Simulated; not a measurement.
# Mn4P4, r2SCAN: a self-consistent calculation at fixed positions

Program: an electronic-structure code (development build), plane waves with its own PAW datasets. The cell matches entry 1010473 of the Crystallography Open Database, at 0.985 times its volume per atom.

## Input

Lengths are in Å, energies in eV and positions fractional. Keys for the starting density, mixing and convergence are left out.

```yaml
crystal:
  lattice:
    - [5.87597785, 0.0, 0.0]
    - [0.0, 5.22320199, 0.0]
    - [0.0, 0.0, 3.15143469]
  atoms:
    - { symbol: Mn, position: [0.2, 0.005, 0.25] }
    - { symbol: Mn, position: [0.8, 0.995, 0.75] }
    - { symbol: Mn, position: [0.7, 0.495, 0.75] }
    - { symbol: Mn, position: [0.3, 0.505, 0.25] }
    - { symbol: P, position: [0.57, 0.19, 0.25] }
    - { symbol: P, position: [0.43, 0.81, 0.75] }
    - { symbol: P, position: [0.07, 0.31, 0.75] }
    - { symbol: P, position: [0.93, 0.69, 0.25] }
kpoints:
  mp_grid: { grid: [3, 4, 6], shift: [0.0, 0.0, 0.5] }
magnetization:
  spin_polarized: false
scf:
  occupations: { method: fermi_dirac }
  lower_state_search: "off"
hamiltonian:
  pseudopotentials: { kind: paw }
  xc: r2scan
basis:
  ecutwfc: 500
```

## Result

- Free energy: -18655.6876 eV per cell, -2331.9610 eV per atom (its zero depends on the PAW datasets)
- Energy extrapolated to zero smearing: -18655.5363 eV per cell
- Valence electrons: 80
- k-points at the start of the run: 18
- Spin: not polarised

Electrons near each atom are the smooth valence density's integral over a sphere (radii in Å: Mn 1.40, P 1.39). The spheres may overlap, only waves up to 11 Å⁻¹ are summed, and the values aren't ionic charges.

| Atom | Electrons |
|---|---|
| Mn 1 | 15.26 |
| Mn 2 | 15.26 |
| Mn 3 | 15.26 |
| Mn 4 | 15.26 |
| P 5 | 5.12 |
| P 6 | 5.12 |
| P 7 | 5.12 |
| P 8 | 5.12 |

Long-wave Fourier components of the smooth valence density, as its integral over the cell times exp(-iG·r), in electrons:

| h k l | d, Å | Re | Im |
|---|---|---|---|
| 1 1 0 | 3.904 | 11.2 | 0.00 |
| 1 -1 0 | 3.904 | 11.2 | 0.00 |
| 2 0 0 | 2.938 | -29.2 | 0.00 |
| 1 0 1 | 2.777 | -35.4 | 0.00 |
| 1 0 -1 | 2.777 | 35.4 | 0.00 |
| 0 2 0 | 2.612 | 34.2 | 0.00 |
| 2 1 0 | 2.561 | -3.88 | 0.00 |
| 2 -1 0 | 2.561 | 3.88 | 0.00 |
| 1 1 1 | 2.452 | 3.02 | 0.00 |
| 1 1 -1 | 2.452 | -3.02 | 0.00 |
| 1 -1 1 | 2.452 | -3.02 | 0.00 |
| 1 -1 -1 | 2.452 | 3.02 | 0.00 |
| 1 2 0 | 2.386 | -1.03 | 0.00 |
| 1 -2 0 | 2.386 | 1.03 | 0.00 |

This state isn't known to be the ground state.
